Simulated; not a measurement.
# CLu, r2SCAN: a self-consistent calculation at fixed positions

Program: an electronic-structure code (development build), plane waves with its own PAW datasets. The system is an isolated atom, molecule or cluster in a periodic box.

## Input

Lengths are in Å, energies in eV and positions fractional. Keys for the starting density, mixing and convergence are left out.

```yaml
crystal:
  lattice:
    - [10.706409, 0.0, 0.0]
    - [0.0, 10.373368, 0.0]
    - [0.0, 0.0, 11.204183]
  atoms:
    - { symbol: C, position: [0.632873796, 0.615287027, 0.361868717], spin: 2.0 }
    - { symbol: Lu, position: [0.367126204, 0.384712973, 0.638131283], spin: 1.0 }
kpoints:
  mp_grid: { grid: [1, 1, 1], shift: [0.0, 0.0, 0.0] }
magnetization:
  spin_polarized: true
scf:
  occupations: { method: gaussian, width: 0.1116 }
hamiltonian:
  pseudopotentials: { kind: paw }
  xc: r2scan
basis:
  ecutwfc: 500
```

## Result

- Free energy: -14984.0331 eV per cell, -7492.0165 eV per atom (its zero depends on the PAW datasets)
- Energy extrapolated to zero smearing: -14984.0295 eV per cell
- Valence electrons: 29
- k-points at the start of the run: 1
- Spin: collinear
- Total spin moment of the cell: about 3.0 μB

Electrons near each atom are the smooth valence density's integral over a sphere (radii in Å: C 1.06, Lu 1.40). The spheres may overlap, only waves up to 11 Å⁻¹ are summed, and the values aren't ionic charges. The spin moments are the program's own, from other spheres that don't overlap.

| Atom | Electrons | Spin moment, μB |
|---|---|---|
| C 1 | 2.99 | 2.29 |
| Lu 2 | 22.61 | 0.55 |

Long-wave Fourier components of the smooth valence density, as its integral over the cell times exp(-iG·r), in electrons:

| h k l | d, Å | Re | Im |
|---|---|---|---|
| 0 0 1 | 11.204 | -18.0 | 15.0 |
| 1 0 0 | 10.706 | -18.7 | -14.5 |
| 0 1 0 | 10.373 | -20.8 | -13.0 |
| 1 0 1 | 7.741 | 26.8 | -0.63 |
| 1 0 -1 | 7.741 | -3.52 | 18.8 |
| 0 1 1 | 7.612 | 26.4 | -2.73 |
| 0 1 -1 | 7.612 | -0.56 | 19.0 |
| 1 1 0 | 7.450 | 0.32 | 18.9 |
| 1 -1 0 | 7.450 | 26.5 | 2.09 |
| 1 1 1 | 6.204 | -19.9 | -11.8 |
| 1 1 -1 | 6.204 | 19.5 | -12.0 |
| 1 -1 1 | 6.204 | -18.7 | 12.7 |
| 1 -1 -1 | 6.204 | -14.4 | -15.3 |
| 0 0 2 | 5.602 | -4.13 | -17.9 |

This state isn't known to be the ground state.
